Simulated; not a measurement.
# SiY, r2SCAN0: a self-consistent calculation at fixed positions

Program: an electronic-structure code (development build), plane waves with its own PAW datasets. The cell is a known structure type with other elements put in, at an estimated volume. It was generated, and needn't be a real material.

## Input

Lengths are in Å, energies in eV and positions fractional. Keys for the starting density, mixing and convergence are left out.

```yaml
crystal:
  lattice:
    - [3.795801, 0.0, 0.0]
    - [0.0, 3.795801, 0.0]
    - [0.0, 0.0, 3.795801]
  atoms:
    - { symbol: Si, position: [0.0, 0.0, 0.0] }
    - { symbol: "Y", position: [0.5, 0.5, 0.5] }
kpoints:
  mp_grid: { grid: [3, 3, 3], shift: [0, 0, 0] }
magnetization:
  spin_polarized: false
scf:
  occupations: { method: cold, width: 0.1194 }
hamiltonian:
  pseudopotentials: { kind: paw }
  xc: r2scan0
basis:
  ecutwfc: 500
```

## Result

The hybrid ran on the mesh above. Its free energy and density were then corrected to a 5×5×5 mesh, by adding the change that an r2SCAN run showed between the two meshes.

- Free energy: -4498.5246 eV per cell, -2249.2623 eV per atom (its zero depends on the PAW datasets)
- Valence electrons: 15
- k-points at the start of the run: 4
- Spin: not polarised

Electrons near each atom are the smooth valence density's integral over a sphere (radii in Å: Si 1.40, Y 1.40). The spheres may overlap, only waves up to 11 Å⁻¹ are summed, and the values aren't ionic charges.

| Atom | Electrons |
|---|---|
| Si 1 | 2.99 |
| Y 2 | 8.63 |

Long-wave Fourier components of the smooth valence density, as its integral over the cell times exp(-iG·r), in electrons:

| h k l | d, Å | Re | Im |
|---|---|---|---|
| 0 0 1 | 3.796 | -4.61 | 0.00 |
| 0 1 0 | 3.796 | -4.61 | 0.00 |
| 1 0 0 | 3.796 | -4.61 | 0.00 |
| 0 1 1 | 2.684 | 5.15 | 0.00 |
| 0 1 -1 | 2.684 | 5.15 | 0.00 |
| 1 0 1 | 2.684 | 5.15 | 0.00 |
| 1 0 -1 | 2.684 | 5.15 | 0.00 |
| 1 1 0 | 2.684 | 5.15 | 0.00 |
| 1 -1 0 | 2.684 | 5.15 | 0.00 |
| 1 1 1 | 2.192 | -3.39 | 0.00 |
| 1 1 -1 | 2.192 | -3.39 | 0.00 |
| 1 -1 1 | 2.192 | -3.39 | 0.00 |
| 1 -1 -1 | 2.192 | -3.39 | 0.00 |
| 0 0 2 | 1.898 | 2.43 | 0.00 |

This state isn't known to be the ground state.
